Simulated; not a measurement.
# Ni4Li2Sn2, r2SCAN: a self-consistent calculation at fixed positions

Program: an electronic-structure code (development build), plane waves with its own PAW datasets. The cell is a slab in vacuum. It was generated, and needn't be a real material.

## Input

Lengths are in Å, energies in eV and positions fractional. Keys for the starting density, mixing and convergence are left out.

```yaml
crystal:
  lattice:
    - [4.239598, 0.0, 0.0]
    - [1.936107, 3.609709, 0.0]
    - [0.0, 0.0, 22.75686995]
  atoms:
    - { symbol: Ni, position: [0.478142, 0.578376, 0.49832241], spin: 2.0 }
    - { symbol: Ni, position: [0.93438, 0.859216, 0.62648642], spin: 2.0 }
    - { symbol: Ni, position: [0.860855, 0.885933, 0.41199445], spin: 2.0 }
    - { symbol: Ni, position: [0.210259, 0.297969, 0.54695566], spin: 2.0 }
    - { symbol: Li, position: [0.526785, 0.461045, 0.37351358] }
    - { symbol: Li, position: [0.919265, 0.875005, 0.51718552] }
    - { symbol: Sn, position: [0.142316, 0.231502, 0.45676916] }
    - { symbol: Sn, position: [0.602561, 0.633076, 0.60417668] }
kpoints:
  mp_grid: { grid: [5, 5, 1], shift: [0.5, 0.0, 0.0] }
magnetization:
  spin_polarized: true
scf:
  occupations: { method: gaussian, width: 0.0947 }
hamiltonian:
  pseudopotentials: { kind: paw }
  xc: r2scan
efield:
  axis: 3
  dipole_correction: true
basis:
  ecutwfc: 500
```

## Result

- Free energy: -35864.3954 eV per cell, -4483.0494 eV per atom (its zero depends on the PAW datasets)
- Energy extrapolated to zero smearing: -35864.3837 eV per cell
- Valence electrons: 106
- k-points at the start of the run: 13
- Spin: collinear
- Total spin moment of the cell: about 0.1 μB

Electrons near each atom are the smooth valence density's integral over a sphere (radii in Å: Ni 1.38, Li 1.40, Sn 1.40). The spheres may overlap, only waves up to 11 Å⁻¹ are summed, and the values aren't ionic charges. The spin moments are the program's own, from other spheres that don't overlap.

| Atom | Electrons | Spin moment, μB |
|---|---|---|
| Ni 1 | 17.91 | 0.02 |
| Ni 2 | 17.81 | 0.00 |
| Ni 3 | 17.58 | 0.01 |
| Ni 4 | 18.14 | 0.01 |
| Li 5 | 2.66 | 0.00 |
| Li 6 | 3.71 | 0.00 |
| Sn 7 | 12.83 | 0.00 |
| Sn 8 | 12.69 | 0.00 |

Long-wave Fourier components of the smooth valence density, as its integral over the cell times exp(-iG·r), in electrons:

| h k l | d, Å | Re | Im |
|---|---|---|---|
| 0 0 1 | 22.757 | -92.1 | 11.3 |
| 0 0 2 | 11.378 | 57.5 | -15.0 |
| 0 0 3 | 7.586 | -18.6 | 8.86 |
| 0 0 4 | 5.689 | -8.47 | 2.71 |
| 0 0 5 | 4.551 | 16.1 | -11.6 |
| 0 0 6 | 3.793 | -7.68 | 11.7 |
| 1 0 0 | 3.736 | 10.4 | 0.52 |
| 1 0 1 | 3.687 | -6.12 | 4.54 |
| 1 0 -1 | 3.687 | -7.22 | 2.14 |
| 0 1 0 | 3.610 | -2.58 | 12.6 |
| 1 1 0 | 3.574 | -0.50 | 10.8 |
| 0 1 1 | 3.565 | -1.12 | -10.4 |
| 0 1 -1 | 3.565 | 11.1 | -4.41 |
| 1 0 2 | 3.550 | -5.63 | -12.1 |

This state isn't known to be the ground state.
